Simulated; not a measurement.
# IrZr, PBE: a self-consistent calculation at fixed positions

Program: an electronic-structure code (development build), plane waves with its own PAW datasets. The cell is a known structure type with other elements put in, at an estimated volume. It was generated, and needn't be a real material.

## Input

Lengths are in Å, energies in eV and positions fractional. Keys for the starting density, mixing and convergence are left out.

```yaml
crystal:
  lattice:
    - [3.110441, 0.0, 0.0]
    - [0.0, 3.110441, 0.0]
    - [0.0, 0.0, 3.110441]
  atoms:
    - { symbol: Ir, position: [0.5, 0.5, 0.5] }
    - { symbol: Zr, position: [0.0, 0.0, 0.0] }
kpoints:
  mp_grid: { grid: [6, 6, 6], shift: [0.5, 0.5, 0.5] }
magnetization:
  spin_polarized: false
scf:
  occupations: { method: fermi_dirac }
  lower_state_search: "off"
hamiltonian:
  pseudopotentials: { kind: paw }
  xc: pbe
basis:
  ecutwfc: 420
```

## Result

- Free energy: -16119.8848 eV per cell, -8059.9424 eV per atom (its zero depends on the PAW datasets)
- Energy extrapolated to zero smearing: -16119.8421 eV per cell
- Valence electrons: 29
- k-points at the start of the run: 10
- Spin: not polarised

Electrons near each atom are the smooth valence density's integral over a sphere (radii in Å: Ir 1.40, Zr 1.40). The spheres may overlap, only waves up to 11 Å⁻¹ are summed, and the values aren't ionic charges.

| Atom | Electrons |
|---|---|
| Ir 1 | 16.42 |
| Zr 2 | 10.65 |

Long-wave Fourier components of the smooth valence density, as its integral over the cell times exp(-iG·r), in electrons:

| h k l | d, Å | Re | Im |
|---|---|---|---|
| 0 0 1 | 3.110 | -4.11 | 0.00 |
| 0 1 0 | 3.110 | -4.11 | 0.00 |
| 1 0 0 | 3.110 | -4.11 | 0.00 |
| 0 1 1 | 2.199 | 10.5 | 0.00 |
| 0 1 -1 | 2.199 | 10.5 | 0.00 |
| 1 0 1 | 2.199 | 10.5 | 0.00 |
| 1 0 -1 | 2.199 | 10.5 | 0.00 |
| 1 1 0 | 2.199 | 10.5 | 0.00 |
| 1 -1 0 | 2.199 | 10.5 | 0.00 |
| 1 1 1 | 1.796 | -2.03 | 0.00 |
| 1 1 -1 | 1.796 | -2.03 | 0.00 |
| 1 -1 1 | 1.796 | -2.03 | 0.00 |
| 1 -1 -1 | 1.796 | -2.03 | 0.00 |
| 0 0 2 | 1.555 | 4.77 | 0.00 |

This state isn't known to be the ground state.
